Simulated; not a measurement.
# K2LiAsF6, PBE0: a self-consistent calculation at fixed positions

Program: an electronic-structure code (development build), plane waves with its own PAW datasets. The cell is a known structure type with other elements put in, at an estimated volume. It was generated, and needn't be a real material.

## Input

Lengths are in Å, energies in eV and positions fractional. Keys for the starting density, mixing and convergence are left out.

```yaml
crystal:
  lattice:
    - [0.0, 3.922184, 3.922184]
    - [3.922184, 0.0, 3.922184]
    - [3.922184, 3.922184, 0.0]
  atoms:
    - { symbol: K, position: [0.25, 0.25, 0.25] }
    - { symbol: K, position: [0.75, 0.75, 0.75] }
    - { symbol: Li, position: [0.5, 0.5, 0.5] }
    - { symbol: As, position: [0.0, 0.0, 0.0] }
    - { symbol: F, position: [0.7689, 0.2311, 0.2311] }
    - { symbol: F, position: [0.2311, 0.7689, 0.2311] }
    - { symbol: F, position: [0.2311, 0.7689, 0.7689] }
    - { symbol: F, position: [0.7689, 0.2311, 0.7689] }
    - { symbol: F, position: [0.2311, 0.2311, 0.7689] }
    - { symbol: F, position: [0.7689, 0.7689, 0.2311] }
kpoints:
  mp_grid: { grid: [2, 2, 2], shift: [0, 0, 0] }
magnetization:
  spin_polarized: false
scf:
  occupations: { method: fermi_dirac }
hamiltonian:
  pseudopotentials: { kind: paw }
  xc: pbe0
basis:
  ecutwfc: 420
```

## Result

The hybrid ran on the mesh above. Its free energy and density were then corrected to a 4×4×4 mesh, by adding the change that a PBE run showed between the two meshes.

- Free energy: -12994.2770 eV per cell, -1299.4277 eV per atom (its zero depends on the PAW datasets)
- Valence electrons: 78
- k-points at the start of the run: 3
- Spin: not polarised

Electrons near each atom are the smooth valence density's integral over a sphere (radii in Å: K 1.40, Li 1.40, As 1.40, F 0.96). The spheres may overlap, only waves up to 11 Å⁻¹ are summed, and the values aren't ionic charges.

| Atom | Electrons |
|---|---|
| K 1 | 7.87 |
| K 2 | 7.87 |
| Li 3 | 3.03 |
| As 4 | 16.40 |
| F 5 | 6.85 |
| F 6 | 6.85 |
| F 7 | 6.85 |
| F 8 | 6.85 |
| F 9 | 6.85 |
| F 10 | 6.85 |

Long-wave Fourier components of the smooth valence density, as its integral over the cell times exp(-iG·r), in electrons:

| h k l | d, Å | Re | Im |
|---|---|---|---|
| 0 1 0 | 4.529 | 14.3 | 0.00 |
| 1 0 0 | 4.529 | 14.3 | 0.00 |
| 1 1 1 | 4.529 | 14.3 | 0.00 |
| 0 0 1 | 4.529 | 14.3 | 0.00 |
| 1 1 0 | 3.922 | 13.8 | 0.00 |
| 0 1 1 | 3.922 | 13.8 | 0.00 |
| 1 0 1 | 3.922 | 13.8 | 0.00 |
| 1 -1 0 | 2.773 | 10.6 | 0.00 |
| 0 1 -1 | 2.773 | 10.6 | 0.00 |
| 1 0 -1 | 2.773 | 10.6 | 0.00 |
| 1 2 1 | 2.773 | 10.6 | 0.00 |
| 2 1 1 | 2.773 | 10.6 | 0.00 |
| 1 1 2 | 2.773 | 10.6 | 0.00 |
| 0 2 1 | 2.365 | 5.72 | 0.00 |

This state isn't known to be the ground state.
